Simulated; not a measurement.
# BiKS2, r2SCAN: a self-consistent calculation at fixed positions

Program: an electronic-structure code (development build), plane waves with its own PAW datasets. The cell is a known structure type with other elements put in, then strained and with its atoms displaced. It was generated, and needn't be a real material.

## Input

Lengths are in Å, energies in eV and positions fractional. Keys for the starting density, mixing and convergence are left out.

```yaml
crystal:
  lattice:
    - [4.247043, -0.005551, -0.007702]
    - [-2.128329, 3.700671, -0.018511]
    - [-2.138988, 1.188923, 7.722617]
  atoms:
    - { symbol: Bi, position: [0.514342, 0.484382, 0.482619] }
    - { symbol: K, position: [0.043607, 0.00495, 0.98991] }
    - { symbol: S, position: [0.23949, 0.741525, 0.729101] }
    - { symbol: S, position: [0.74252, 0.208461, 0.278512] }
kpoints:
  mp_grid: { grid: [5, 5, 3], shift: [0.0, 0.5, 0.0] }
magnetization:
  spin_polarized: false
scf:
  occupations: { method: fermi_dirac }
  lower_state_search: "off"
hamiltonian:
  pseudopotentials: { kind: paw }
  xc: r2scan
basis:
  ecutwfc: 500
```

## Result

- Free energy: -15768.4469 eV per cell, -3942.1117 eV per atom (its zero depends on the PAW datasets)
- Energy extrapolated to zero smearing: -15768.4469 eV per cell
- Valence electrons: 36
- k-points at the start of the run: 38
- Spin: not polarised

Electrons near each atom are the smooth valence density's integral over a sphere (radii in Å: Bi 1.40, K 1.40, S 1.32). The spheres may overlap, only waves up to 11 Å⁻¹ are summed, and the values aren't ionic charges.

| Atom | Electrons |
|---|---|
| Bi 1 | 12.47 |
| K 2 | 7.84 |
| S 3 | 5.16 |
| S 4 | 5.21 |

Long-wave Fourier components of the smooth valence density, as the integral over the cell of the density times exp(-iG·r), in electrons:

| h k l | d, Å | Re | Im |
|---|---|---|---|
| 0 0 1 | 7.726 | -6.87 | -0.82 |
| 0 0 2 | 3.863 | 8.33 | 3.19 |
| 0 1 0 | 3.658 | -2.66 | -0.99 |
| 1 -1 -1 | 3.640 | -2.99 | 0.89 |
| 1 0 0 | 3.628 | -3.52 | -0.78 |
| 1 -1 0 | 3.517 | 7.80 | -2.41 |
| 1 0 -1 | 3.516 | 7.65 | -4.23 |
| 0 1 1 | 3.510 | 7.92 | 1.15 |
| 0 1 -1 | 3.134 | 18.8 | 0.42 |
| 1 -1 -2 | 3.107 | 17.8 | -5.35 |
| 1 0 1 | 3.093 | 18.6 | -0.73 |
| 1 0 -2 | 2.894 | -1.22 | 0.53 |
| 1 -1 1 | 2.890 | -1.40 | -0.44 |
| 0 1 2 | 2.874 | -1.28 | -1.76 |

This state isn't known to be the ground state.
